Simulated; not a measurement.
# Yb2Ge4Al4, PBE +U: a self-consistent calculation at fixed positions

Program: an electronic-structure code (development build), plane waves with its own PAW datasets. The cell matches entry 1519095 of the Crystallography Open Database, at 0.967 times its volume per atom.

## Input

Lengths are in Å, energies in eV and positions fractional. Keys for the starting density, mixing and convergence are left out.

```yaml
crystal:
  lattice:
    - [4.13308008, 0.0, 6.99132403]
    - [-2.06654004, 3.57935219, 0.0]
    - [4.13308008, 0.0, -6.99132403]
  atoms:
    - { symbol: Yb, position: [0.0, 0.0, 0.0], spin: 1.0 }
    - { symbol: Yb, position: [0.5, 0.0, 0.5], spin: 1.0 }
    - { symbol: Ge, position: [0.295915, 0.66667, 0.037415] }
    - { symbol: Ge, position: [0.795915, 0.66667, 0.537415] }
    - { symbol: Ge, position: [0.204085, 0.33333, 0.462585] }
    - { symbol: Ge, position: [0.704085, 0.33333, 0.962585] }
    - { symbol: Al, position: [0.482815, 0.66667, 0.850515] }
    - { symbol: Al, position: [0.982815, 0.66667, 0.350515] }
    - { symbol: Al, position: [0.017185, 0.33333, 0.649485] }
    - { symbol: Al, position: [0.517185, 0.33333, 0.149485] }
kpoints:
  mp_grid: { grid: [3, 5, 3], shift: [0.5, 0.0, 0.5] }
magnetization:
  spin_polarized: true
scf:
  occupations: { method: fermi_dirac }
hamiltonian:
  pseudopotentials: { kind: paw }
  xc: pbe
  hubbard: { projectors: atomic, sites: [{ species: Yb, l: f, u_eff: 4.37 }] }
basis:
  ecutwfc: 420
```

## Result

- Free energy: -46923.2378 eV per cell, -4692.3238 eV per atom (its zero depends on the PAW datasets)
- Energy extrapolated to zero smearing: -46923.2071 eV per cell
- Valence electrons: 116
- k-points at the start of the run: 23
- Spin: collinear, with every site's spin moment under 0.01 μB

Electrons near each atom are the smooth valence density's integral over a sphere (radii in Å: Yb 1.40, Ge 1.40, Al 1.40). The spheres may overlap, only waves up to 11 Å⁻¹ are summed, and the values aren't ionic charges.

| Atom | Electrons |
|---|---|
| Yb 1 | 22.13 |
| Yb 2 | 22.13 |
| Ge 3 | 13.26 |
| Ge 4 | 13.26 |
| Ge 5 | 13.26 |
| Ge 6 | 13.26 |
| Al 7 | 2.22 |
| Al 8 | 2.22 |
| Al 9 | 2.22 |
| Al 10 | 2.22 |

Long-wave Fourier components of the smooth valence density, as its integral over the cell times exp(-iG·r), in electrons:

| h k l | d, Å | Re | Im |
|---|---|---|---|
| 1 0 -1 | 6.991 | 35.3 | 0.00 |
| 1 0 1 | 3.579 | 13.0 | 0.00 |
| 0 1 0 | 3.579 | 13.0 | 0.00 |
| 1 -1 1 | 3.579 | 13.0 | 0.00 |
| 2 0 -2 | 3.496 | -6.58 | 0.00 |
| 0 0 2 | 3.186 | 69.3 | 0.00 |
| 2 0 0 | 3.186 | 2.81 | 0.00 |
| 0 1 -2 | 3.186 | 2.80 | 0.00 |
| 1 1 -1 | 3.186 | 69.4 | 0.00 |
| 1 -1 -1 | 3.186 | 2.80 | 0.00 |
| 2 -1 0 | 3.186 | 69.3 | 0.00 |
| 1 0 -3 | 2.501 | 43.7 | 0.00 |
| 3 0 -1 | 2.501 | 49.3 | 0.00 |
| 2 1 -2 | 2.501 | 43.7 | 0.00 |

This state isn't known to be the ground state.
